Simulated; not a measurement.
# SiF6Ni2, PBE +U: a self-consistent calculation at fixed positions

Program: an electronic-structure code (development build), plane waves with its own PAW datasets. The cell is a known structure type with other elements put in, then strained and with its atoms displaced. It was generated, and needn't be a real material.

## Input

Lengths are in Å, energies in eV and positions fractional. Keys for the starting density, mixing and convergence are left out.

```yaml
crystal:
  lattice:
    - [5.971014, -0.206707, 0.066672]
    - [-3.164521, 5.117394, -0.039103]
    - [0.055213, -0.005514, 5.031691]
  atoms:
    - { symbol: Si, position: [0.987103, 0.983783, 0.026013] }
    - { symbol: F, position: [0.12349, 0.859589, 0.20021] }
    - { symbol: F, position: [0.137478, 0.270155, 0.194151] }
    - { symbol: F, position: [0.699601, 0.855213, 0.196958] }
    - { symbol: F, position: [0.862659, 0.152003, 0.783718] }
    - { symbol: F, position: [0.253464, 0.134588, 0.793378] }
    - { symbol: F, position: [0.863319, 0.727839, 0.787094] }
    - { symbol: Ni, position: [0.33336, 0.68259, 0.257594] }
    - { symbol: Ni, position: [0.668988, 0.346889, 0.747015] }
kpoints:
  mp_grid: { grid: [4, 4, 4], shift: [0.0, 0.0, 0.0] }
magnetization:
  spin_polarized: true
scf:
  occupations: { method: fermi_dirac, width: 0.0216 }
hamiltonian:
  pseudopotentials: { kind: paw }
  xc: pbe
  hubbard:
    projectors: all-electron-ortho-atomic
    sites: [{ species: Ni, l: d, u_eff: 6.73 }]
basis:
  ecutwfc: 420
```

## Result

- Free energy: -17163.5872 eV per cell, -1907.0652 eV per atom (its zero depends on the PAW datasets)
- Energy extrapolated to zero smearing: -17163.5872 eV per cell
- Valence electrons: 82
- k-points at the start of the run: 36
- Spin: collinear
- Total spin moment of the cell: about 2.0 μB

Electrons near each atom are the smooth valence density's integral over a sphere (radii in Å: Si 1.40, F 0.96, Ni 1.38). The spheres may overlap, only waves up to 11 Å⁻¹ are summed, and the values aren't ionic charges. The spin moments are the program's own, from other spheres that don't overlap.

| Atom | Electrons | Spin moment, μB |
|---|---|---|
| Si 1 | 7.12 | 0.00 |
| F 2 | 6.82 | 0.00 |
| F 3 | 6.81 | 0.00 |
| F 4 | 6.84 | 0.00 |
| F 5 | 6.70 | 0.00 |
| F 6 | 6.78 | 0.00 |
| F 7 | 6.78 | 0.01 |
| Ni 8 | 17.39 | 0.87 |
| Ni 9 | 17.32 | 0.90 |

Long-wave Fourier components of the smooth valence density, as its integral over the cell times exp(-iG·r), in electrons:

| h k l | d, Å | Re | Im |
|---|---|---|---|
| 1 -1 0 | 5.286 | 0.78 | -0.70 |
| 0 0 1 | 5.031 | 12.0 | 0.36 |
| 0 1 0 | 5.005 | 0.84 | 1.49 |
| 1 0 0 | 4.969 | 1.47 | 0.35 |
| 1 -1 1 | 3.681 | 36.8 | 2.13 |
| 1 -1 -1 | 3.608 | -25.0 | -2.08 |
| 1 0 1 | 3.567 | -25.9 | 1.35 |
| 0 1 -1 | 3.550 | -26.4 | 2.26 |
| 0 1 1 | 3.546 | 37.0 | -2.76 |
| 1 0 -1 | 3.504 | 36.3 | -1.68 |
| 1 -2 0 | 3.002 | 19.9 | 4.68 |
| 2 -1 0 | 2.979 | 20.8 | -1.56 |
| 1 1 0 | 2.828 | 19.9 | -4.21 |
| 2 -2 0 | 2.643 | -23.8 | -4.02 |

This state isn't known to be the ground state.
